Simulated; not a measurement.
# P2ZrH2O6, PBE: a self-consistent calculation at fixed positions

Program: an electronic-structure code (development build), plane waves with its own PAW datasets. The cell matches entry 1529538 of the Crystallography Open Database, at 1.001 times its volume per atom.

## Input

Lengths are in Å, energies in eV and positions fractional. Keys for the starting density, mixing and convergence are left out.

```yaml
crystal:
  lattice:
    - [5.420296, 0.0, 0.0]
    - [-2.710148, 4.694119, 0.0]
    - [0.0, 0.0, 5.581365]
  atoms:
    - { symbol: P, position: [0.3333, 0.6667, 0.298] }
    - { symbol: P, position: [0.6667, 0.3333, 0.702] }
    - { symbol: Zr, position: [0.0, 0.0, 0.0] }
    - { symbol: H, position: [0.3333, 0.6667, 0.554] }
    - { symbol: H, position: [0.6667, 0.3333, 0.446] }
    - { symbol: O, position: [0.18, 0.82, 0.214] }
    - { symbol: O, position: [0.18, 0.36, 0.214] }
    - { symbol: O, position: [0.64, 0.82, 0.214] }
    - { symbol: O, position: [0.82, 0.18, 0.786] }
    - { symbol: O, position: [0.82, 0.64, 0.786] }
    - { symbol: O, position: [0.36, 0.18, 0.786] }
kpoints:
  mp_grid: { grid: [4, 4, 3], shift: [0.0, 0.0, 0.5] }
magnetization:
  spin_polarized: false
scf:
  occupations: { method: fermi_dirac }
  lower_state_search: "off"
hamiltonian:
  pseudopotentials: { kind: paw }
  xc: pbe
basis:
  ecutwfc: 420
```

## Result

- Free energy: -9140.0185 eV per cell, -830.9108 eV per atom (its zero depends on the PAW datasets)
- Energy extrapolated to zero smearing: -9140.0185 eV per cell
- Valence electrons: 60
- k-points at the start of the run: 17
- Spin: not polarised

Electrons near each atom are the smooth valence density's integral over a sphere (radii in Å: P 1.39, Zr 1.40, H 0.66, O 0.95). The spheres may overlap, only waves up to 11 Å⁻¹ are summed, and the values aren't ionic charges.

| Atom | Electrons |
|---|---|
| P 1 | 9.00 |
| P 2 | 9.00 |
| Zr 3 | 10.30 |
| H 4 | 0.75 |
| H 5 | 0.75 |
| O 6 | 5.95 |
| O 7 | 5.95 |
| O 8 | 5.95 |
| O 9 | 5.95 |
| O 10 | 5.95 |
| O 11 | 5.95 |

Long-wave Fourier components of the smooth valence density, as the integral over the cell of the density times exp(-iG·r), in electrons:

| h k l | d, Å | Re | Im |
|---|---|---|---|
| 0 0 1 | 5.581 | 12.9 | 0.00 |
| 0 1 0 | 4.694 | 6.90 | 0.00 |
| 1 0 0 | 4.694 | 6.90 | 0.00 |
| 1 -1 0 | 4.694 | 6.90 | 0.00 |
| 0 1 1 | 3.592 | 21.9 | 0.00 |
| 0 1 -1 | 3.592 | -4.48 | 0.00 |
| 1 0 1 | 3.592 | -4.48 | 0.00 |
| 1 0 -1 | 3.592 | 21.9 | 0.00 |
| 1 -1 1 | 3.592 | 21.9 | 0.00 |
| 1 -1 -1 | 3.592 | -4.48 | 0.00 |
| 0 0 2 | 2.791 | -18.8 | 0.00 |
| 1 1 0 | 2.710 | 0.88 | 0.00 |
| 1 -2 0 | 2.710 | 0.88 | 0.00 |
| 2 -1 0 | 2.710 | 0.88 | 0.00 |

This state isn't known to be the ground state.
